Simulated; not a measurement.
# TbAl2Si2, PBE +U: a self-consistent calculation at fixed positions

Program: an electronic-structure code (development build), plane waves with its own PAW datasets. The cell is strained, with displaced atoms. It was generated, and needn't be a real material.

## Input

Lengths are in Å, energies in eV and positions fractional. Keys for the starting density, mixing and convergence are left out.

```yaml
crystal:
  lattice:
    - [2.138067, 3.582484, -0.065293]
    - [-2.096796, 3.558656, 0.004584]
    - [-0.11016, -0.055257, 6.714486]
  atoms:
    - { symbol: Tb, position: [0.978759, 4.0e-06, 0.001311], spin: 6.0 }
    - { symbol: Al, position: [0.352301, 0.304932, 0.639792] }
    - { symbol: Al, position: [0.649067, 0.670515, 0.323822] }
    - { symbol: Si, position: [0.353494, 0.323764, 0.223841] }
    - { symbol: Si, position: [0.621166, 0.685775, 0.755147] }
kpoints:
  mp_grid: { grid: [5, 5, 3], shift: [0.5, 0.5, 0.5] }
magnetization:
  spin_polarized: true
scf:
  occupations: { method: fermi_dirac }
hamiltonian:
  pseudopotentials: { kind: paw }
  xc: pbe
  hubbard:
    projectors: all-electron-ortho-atomic
    sites: [{ species: Tb, l: f, u_eff: 2.2 }]
basis:
  ecutwfc: 420
```

## Result

- Free energy: -12291.2956 eV per cell, -2458.2591 eV per atom (its zero depends on the PAW datasets)
- Energy extrapolated to zero smearing: -12291.2536 eV per cell
- Valence electrons: 33
- k-points at the start of the run: 38
- Spin: collinear
- Total spin moment of the cell: about 6.0 μB

Electrons near each atom are the smooth valence density's integral over a sphere (radii in Å: Tb 1.40, Al 1.40, Si 1.40). The spheres may overlap, only waves up to 11 Å⁻¹ are summed, and the values aren't ionic charges. The spin moments are the program's own, from other spheres that don't overlap.

| Atom | Electrons | Spin moment, μB |
|---|---|---|
| Tb 1 | 16.85 | 5.94 |
| Al 2 | 2.09 | 0.00 |
| Al 3 | 2.12 | 0.00 |
| Si 4 | 3.54 | -0.01 |
| Si 5 | 3.46 | -0.01 |

Eigenvalues of the Hubbard occupation matrices (spin up; spin down):

- Tb 1 4f: 1.00 1.00 1.00 1.00 1.00 1.00 1.00; 0.01 0.01 0.01 0.02 0.04 0.05 0.99

Long-wave Fourier components of the smooth valence density, as its integral over the cell times exp(-iG·r), in electrons:

| h k l | d, Å | Re | Im |
|---|---|---|---|
| 0 0 1 | 6.711 | 15.1 | -0.37 |
| 1 0 0 | 3.659 | 9.58 | 1.57 |
| 0 1 0 | 3.624 | 10.9 | 0.00 |
| 1 1 0 | 3.570 | 10.7 | 1.61 |
| 0 0 2 | 3.356 | 8.98 | -0.75 |
| 1 0 -1 | 3.263 | 13.5 | 1.83 |
| 0 1 1 | 3.215 | 10.8 | 0.05 |
| 1 1 -1 | 3.174 | 10.6 | 1.70 |
| 1 0 1 | 3.164 | 11.0 | 1.34 |
| 0 1 -1 | 3.163 | 13.5 | -0.10 |
| 1 1 1 | 3.131 | 13.4 | 1.62 |
| 1 0 -2 | 2.520 | 11.0 | 1.33 |
| 0 1 2 | 2.487 | 9.90 | -0.18 |
| 1 1 -2 | 2.465 | 9.67 | 1.43 |

This state isn't known to be the ground state. An open f shell has many self-consistent states, and a run often ends in a higher one.
